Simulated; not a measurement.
# Si4Hf4Rh4, PBE: a self-consistent calculation at fixed positions

Program: an electronic-structure code (development build), plane waves with its own PAW datasets. The cell is a slab in vacuum. It was generated, and needn't be a real material.

## Input

Lengths are in Å, energies in eV and positions fractional. Keys for the starting density, mixing and convergence are left out.

```yaml
crystal:
  lattice:
    - [6.547682, 0.0, 0.0]
    - [-0.003714, -7.545524, 0.0]
    - [0.0, 0.0, 19.29966844]
  atoms:
    - { symbol: Si, position: [0.771992, 0.609065, 0.45133383] }
    - { symbol: Si, position: [0.756147, 0.126862, 0.54089397] }
    - { symbol: Si, position: [0.248748, 0.879546, 0.44042207] }
    - { symbol: Si, position: [0.233623, 0.382591, 0.55783944] }
    - { symbol: Hf, position: [0.0398, 0.197466, 0.44500794] }
    - { symbol: Hf, position: [0.462766, 0.674345, 0.5579376] }
    - { symbol: Hf, position: [0.546035, 0.352422, 0.44654244] }
    - { symbol: Hf, position: [0.969497, 0.835737, 0.55415541] }
    - { symbol: Rh, position: [0.120778, 0.578827, 0.45323566] }
    - { symbol: Rh, position: [0.350597, 0.043844, 0.54857568] }
    - { symbol: Rh, position: [0.630546, 0.93714, 0.45487599] }
    - { symbol: Rh, position: [0.866504, 0.455587, 0.55957793] }
kpoints:
  mp_grid: { grid: [3, 3, 1], shift: [0.5, 0.0, 0.0] }
magnetization:
  spin_polarized: true
scf:
  occupations: { method: cold, width: 0.014 }
hamiltonian:
  pseudopotentials: { kind: paw }
  xc: pbe
efield:
  axis: 3
  dipole_correction: true
  amplitude: -0.041
basis:
  ecutwfc: 420
```

## Result

- Free energy: -91035.7907 eV per cell, -7586.3159 eV per atom (its zero depends on the PAW datasets)
- Energy extrapolated to zero smearing: -91035.7909 eV per cell
- Valence electrons: 188
- k-points at the start of the run: 5
- Spin: collinear
- Total spin moment of the cell: about -0.9 μB

Electrons near each atom are the smooth valence density's integral over a sphere (radii in Å: Si 1.40, Hf 1.40, Rh 1.40). The spheres may overlap, only waves up to 11 Å⁻¹ are summed, and the values aren't ionic charges. The spin moments are the program's own, from other spheres that don't overlap.

| Atom | Electrons | Spin moment, μB |
|---|---|---|
| Si 1 | 3.67 | -0.01 |
| Si 2 | 3.53 | -0.01 |
| Si 3 | 3.36 | 0.00 |
| Si 4 | 3.33 | -0.01 |
| Hf 5 | 23.78 | -0.07 |
| Hf 6 | 23.76 | -0.04 |
| Hf 7 | 23.85 | -0.07 |
| Hf 8 | 23.81 | -0.03 |
| Rh 9 | 16.36 | -0.03 |
| Rh 10 | 16.16 | -0.03 |
| Rh 11 | 16.24 | -0.04 |
| Rh 12 | 16.21 | -0.07 |

Long-wave Fourier components of the smooth valence density, as its integral over the cell times exp(-iG·r), in electrons:

| h k l | d, Å | Re | Im |
|---|---|---|---|
| 0 0 1 | 19.300 | -175 | 1.97 |
| 0 0 2 | 9.650 | 140 | -3.17 |
| 0 1 0 | 7.545 | -4.89 | 4.75 |
| 0 1 1 | 7.027 | -14.4 | -3.53 |
| 0 1 -1 | 7.027 | 22.6 | -5.33 |
| 1 0 0 | 6.548 | 3.23 | -0.40 |
| 0 0 3 | 6.433 | -90.3 | 3.08 |
| 1 0 1 | 6.201 | -2.44 | 0.36 |
| 1 0 -1 | 6.201 | -3.28 | 0.36 |
| 0 1 2 | 5.944 | 32.0 | 1.51 |
| 0 1 -2 | 5.944 | -35.9 | 5.59 |
| 1 0 2 | 5.418 | 0.94 | -0.31 |
| 1 0 -2 | 5.418 | 2.80 | -0.25 |
| 1 -1 0 | 4.947 | 2.95 | -1.33 |

This state isn't known to be the ground state.
